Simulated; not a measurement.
# O7SrAl2B2F, RPBE: a self-consistent calculation at fixed positions

Program: an electronic-structure code (development build), plane waves with its own PAW datasets. The cell is a crystal's, with a point defect. It was generated, and needn't be a real material.

## Input

Lengths are in Å, energies in eV and positions fractional. Keys for the starting density, mixing and convergence are left out.

```yaml
crystal:
  lattice:
    - [2.61803, 4.406286, 0.041953]
    - [-2.688244, 4.446824, 0.045358]
    - [0.017865, -2.869017, 8.192921]
  atoms:
    - { symbol: O, position: [0.463575, 0.494348, 0.471152] }
    - { symbol: O, position: [0.308092, 0.973716, 0.798931] }
    - { symbol: O, position: [0.528666, 0.324248, 0.790294] }
    - { symbol: O, position: [0.934194, 0.525631, 0.786654] }
    - { symbol: O, position: [0.434057, 0.103967, 0.216875] }
    - { symbol: O, position: [0.077774, 0.629056, 0.188032] }
    - { symbol: O, position: [0.698246, 0.492596, 0.196426] }
    - { symbol: Sr, position: [0.991853, 0.974866, 0.985229] }
    - { symbol: Al, position: [0.558586, 0.558615, 0.707939] }
    - { symbol: Al, position: [0.420792, 0.396724, 0.290643] }
    - { symbol: B, position: [0.725761, 0.808227, 0.205053] }
    - { symbol: B, position: [0.256241, 0.289426, 0.790054] }
    - { symbol: F, position: [0.549668, 0.927785, 0.504194] }
kpoints:
  mp_grid: { grid: [4, 4, 3], shift: [0.0, 0.5, 0.5] }
magnetization:
  spin_polarized: false
scf:
  occupations: { method: fermi_dirac }
  lower_state_search: "off"
hamiltonian:
  pseudopotentials: { kind: paw }
  xc: rpbe
basis:
  ecutwfc: 420
```

## Result

- Free energy: -9745.7720 eV per cell, -749.6748 eV per atom (its zero depends on the PAW datasets)
- Energy extrapolated to zero smearing: -9745.7056 eV per cell
- Valence electrons: 71
- k-points at the start of the run: 24
- Spin: not polarised

Electrons near each atom are the smooth valence density's integral over a sphere (radii in Å: O 0.95, Sr 1.40, Al 1.40, B 1.15, F 0.96). The spheres may overlap, only waves up to 11 Å⁻¹ are summed, and the values aren't ionic charges.

| Atom | Electrons |
|---|---|
| O 1 | 5.80 |
| O 2 | 5.74 |
| O 3 | 5.89 |
| O 4 | 5.82 |
| O 5 | 5.93 |
| O 6 | 5.74 |
| O 7 | 5.59 |
| Sr 8 | 7.96 |
| Al 9 | 3.63 |
| Al 10 | 6.35 |
| B 11 | 3.03 |
| B 12 | 3.73 |
| F 13 | 6.51 |

Long-wave Fourier components of the smooth valence density, as its integral over the cell times exp(-iG·r), in electrons:

| h k l | d, Å | Re | Im |
|---|---|---|---|
| 0 0 1 | 8.221 | 5.90 | 0.17 |
| 0 1 0 | 4.514 | -2.32 | 0.60 |
| 1 0 0 | 4.453 | -11.4 | -0.64 |
| 1 1 -1 | 4.341 | -0.55 | -0.74 |
| 0 1 -1 | 4.280 | -1.09 | -4.08 |
| 1 0 -1 | 4.231 | 13.2 | -2.29 |
| 1 1 0 | 4.192 | -4.54 | 1.97 |
| 0 0 2 | 4.110 | -13.5 | 1.52 |
| 0 1 1 | 3.698 | 7.85 | 0.98 |
| 1 0 1 | 3.661 | 19.6 | 0.53 |
| 1 1 -2 | 3.562 | 10.9 | -2.00 |
| 0 1 -2 | 3.339 | 7.37 | 4.29 |
| 1 1 1 | 3.327 | 7.93 | 1.60 |
| 1 0 -2 | 3.317 | -3.58 | 4.13 |

This state isn't known to be the ground state.
